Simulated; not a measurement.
# InP, a composed functional: a self-consistent calculation at fixed positions

Program: an electronic-structure code (development build), plane waves with its own PAW datasets. The cell matches entry 1010146 of the Crystallography Open Database, at 0.988 times its volume per atom.

## Input

Lengths are in Å, energies in eV and positions fractional. Keys for the starting density, mixing and convergence are left out.

```yaml
crystal:
  lattice:
    - [0.0, 2.91855985, 2.91855985]
    - [2.91855985, 0.0, 2.91855985]
    - [2.91855985, 2.91855985, 0.0]
  atoms:
    - { symbol: In, position: [0.0, 0.0, 0.0] }
    - { symbol: P, position: [0.25, 0.25, 0.25] }
kpoints:
  mp_grid: { grid: [5, 5, 5], shift: [0.0, 0.0, 0.0] }
magnetization:
  spin_polarized: false
scf:
  occupations: { method: fermi_dirac }
  lower_state_search: "off"
hamiltonian:
  pseudopotentials: { kind: paw }
  xc: { exchange: { rpw86: 0.49, slater: 0.51 }, correlation: pbesol }
basis:
  ecutwfc: 420
```

## Result

- Free energy: -6272.5144 eV per cell, -3136.2572 eV per atom (its zero depends on the PAW datasets)
- Energy extrapolated to zero smearing: -6272.5137 eV per cell
- Valence electrons: 18
- k-points at the start of the run: 10
- Spin: not polarised

Electrons near each atom are the smooth valence density's integral over a sphere (radii in Å: In 1.40, P 1.39). The spheres may overlap, only waves up to 11 Å⁻¹ are summed, and the values aren't ionic charges.

| Atom | Electrons |
|---|---|
| In 1 | 11.62 |
| P 2 | 4.59 |

Long-wave Fourier components of the smooth valence density, as its integral over the cell times exp(-iG·r), in electrons:

| h k l | d, Å | Re | Im |
|---|---|---|---|
| 0 0 1 | 3.370 | 8.27 | -2.28 |
| 0 1 0 | 3.370 | 8.27 | -2.28 |
| 1 0 0 | 3.370 | 8.27 | -2.28 |
| 1 1 1 | 3.370 | 8.27 | 2.28 |
| 0 1 1 | 2.919 | 5.68 | 0.00 |
| 1 0 1 | 2.919 | 5.68 | 0.00 |
| 1 1 0 | 2.919 | 5.68 | 0.00 |
| 0 1 -1 | 2.064 | 5.35 | 0.00 |
| 1 0 -1 | 2.064 | 5.35 | 0.00 |
| 1 1 2 | 2.064 | 5.35 | 0.00 |
| 1 2 1 | 2.064 | 5.35 | 0.00 |
| 1 -1 0 | 2.064 | 5.35 | 0.00 |
| 2 1 1 | 2.064 | 5.35 | 0.00 |
| 0 1 2 | 1.760 | 3.82 | -0.02 |

This state isn't known to be the ground state.
